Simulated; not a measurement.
# Li2P2H4O4, r2SCAN: a self-consistent calculation at fixed positions

Program: an electronic-structure code (development build), plane waves with its own PAW datasets. The cell is a crystal's, with a point defect. It was generated, and needn't be a real material.

## Input

Lengths are in Å, energies in eV and positions fractional. Keys for the starting density, mixing and convergence are left out.

```yaml
crystal:
  lattice:
    - [-0.029957, 5.479657, 0.043682]
    - [4.62467, -2.766215, 0.022608]
    - [1.961157, -0.062674, -6.500063]
  atoms:
    - { symbol: Li, position: [0.26687, 0.995356, 0.00378] }
    - { symbol: Li, position: [0.750705, 0.004813, 0.99288] }
    - { symbol: P, position: [0.806439, 0.625992, 0.728945] }
    - { symbol: P, position: [0.177556, 0.36552, 0.275655] }
    - { symbol: H, position: [0.668378, 0.692845, 0.576415] }
    - { symbol: O, position: [0.959063, 0.30226, 0.416514] }
    - { symbol: H, position: [0.335093, 0.296515, 0.425519] }
    - { symbol: H, position: [0.022711, 0.698392, 0.585414] }
    - { symbol: O, position: [0.88946, 0.819331, 0.872005] }
    - { symbol: H, position: [0.089352, 0.165115, 0.151271] }
    - { symbol: O, position: [0.644111, 0.297228, 0.831256] }
    - { symbol: O, position: [0.350372, 0.720161, 0.154153] }
kpoints:
  mp_grid: { grid: [4, 4, 3], shift: [0.5, 0.0, 0.0] }
magnetization:
  spin_polarized: false
scf:
  occupations: { method: fermi_dirac, width: 0.0346 }
  lower_state_search: "off"
hamiltonian:
  pseudopotentials: { kind: paw }
  xc: r2scan
basis:
  ecutwfc: 500
```

## Result

- Free energy: -4271.1390 eV per cell, -355.9282 eV per atom (its zero depends on the PAW datasets)
- Energy extrapolated to zero smearing: -4271.1390 eV per cell
- Valence electrons: 44
- k-points at the start of the run: 24
- Spin: not polarised

Electrons near each atom are the smooth valence density's integral over a sphere (radii in Å: Li 1.40, P 1.39, H 0.66, O 0.95). The spheres may overlap, only waves up to 11 Å⁻¹ are summed, and the values aren't ionic charges.

| Atom | Electrons |
|---|---|
| Li 1 | 3.31 |
| Li 2 | 3.26 |
| P 3 | 8.20 |
| P 4 | 8.06 |
| H 5 | 0.83 |
| O 6 | 6.03 |
| H 7 | 0.75 |
| H 8 | 0.81 |
| O 9 | 5.96 |
| H 10 | 0.80 |
| O 11 | 5.97 |
| O 12 | 5.83 |

Long-wave Fourier components of the smooth valence density, as its integral over the cell times exp(-iG·r), in electrons:

| h k l | d, Å | Re | Im |
|---|---|---|---|
| 0 0 1 | 6.518 | 6.95 | 1.38 |
| 1 -1 0 | 4.672 | -0.98 | 1.36 |
| 1 0 0 | 4.646 | 5.64 | 4.46 |
| 0 1 0 | 4.426 | -1.89 | -0.09 |
| 0 1 1 | 4.256 | 4.66 | 8.80 |
| 1 -1 -1 | 4.125 | -15.0 | -9.15 |
| 1 0 1 | 4.046 | -19.7 | 0.43 |
| 1 0 -1 | 3.565 | 8.57 | 0.79 |
| 1 -1 1 | 3.537 | 15.4 | 0.12 |
| 0 1 -1 | 3.262 | 8.38 | 5.22 |
| 0 0 2 | 3.259 | -0.75 | 7.36 |
| 0 1 2 | 3.065 | 15.2 | -0.64 |
| 1 -1 -2 | 2.901 | -3.69 | 0.02 |
| 1 0 2 | 2.853 | -6.09 | 6.02 |

This state isn't known to be the ground state.
